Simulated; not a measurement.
# ISe2, r2SCAN: a self-consistent calculation at fixed positions

Program: an electronic-structure code (development build), plane waves with its own PAW datasets. The cell is a known structure type with other elements put in, then strained and with its atoms displaced. It was generated, and needn't be a real material.

## Input

Lengths are in Å, energies in eV and positions fractional. Keys for the starting density, mixing and convergence are left out.

```yaml
crystal:
  lattice:
    - [2.015517, 3.509484, -0.030981]
    - [-1.964931, 3.480279, -0.009651]
    - [-0.056032, -2.372999, 7.593]
  atoms:
    - { symbol: I, position: [0.956896, 0.98672, 0.993478] }
    - { symbol: Se, position: [0.29608, 0.273747, 0.768841] }
    - { symbol: Se, position: [0.760379, 0.737921, 0.253343] }
kpoints:
  mp_grid: { grid: [5, 5, 3], shift: [0.0, 0.0, 0.5] }
magnetization:
  spin_polarized: false
scf:
  occupations: { method: fermi_dirac }
  lower_state_search: "off"
hamiltonian:
  pseudopotentials: { kind: paw }
  xc: r2scan
basis:
  ecutwfc: 500
```

## Result

- Free energy: -18481.7266 eV per cell, -6160.5755 eV per atom (its zero depends on the PAW datasets)
- Energy extrapolated to zero smearing: -18481.6764 eV per cell
- Valence electrons: 49
- k-points at the start of the run: 38
- Spin: not polarised

Electrons near each atom are the smooth valence density's integral over a sphere (radii in Å: I 1.40, Se 1.40). The spheres may overlap, only waves up to 11 Å⁻¹ are summed, and the values aren't ionic charges.

| Atom | Electrons |
|---|---|
| I 1 | 14.88 |
| Se 2 | 14.79 |
| Se 3 | 14.67 |

Long-wave Fourier components of the smooth valence density, as its integral over the cell times exp(-iG·r), in electrons:

| h k l | d, Å | Re | Im |
|---|---|---|---|
| 0 0 1 | 7.579 | 16.7 | 0.48 |
| 0 0 2 | 3.789 | -12.5 | 4.38 |
| 1 1 -1 | 3.460 | 14.6 | 2.71 |
| 1 0 0 | 3.433 | 8.03 | 3.33 |
| 0 1 0 | 3.400 | 8.33 | 0.99 |
| 1 0 -1 | 3.342 | -12.3 | 4.97 |
| 1 1 0 | 3.330 | -11.8 | 8.50 |
| 0 1 -1 | 3.287 | -12.1 | -0.31 |
| 1 1 -2 | 2.992 | 30.9 | 1.08 |
| 1 0 1 | 2.949 | 29.9 | -2.16 |
| 0 1 1 | 2.946 | 30.8 | -1.01 |
| 1 0 -2 | 2.784 | 9.42 | 1.74 |
| 1 1 1 | 2.756 | 3.13 | 5.11 |
| 0 1 -2 | 2.737 | 9.44 | 0.06 |

This state isn't known to be the ground state.
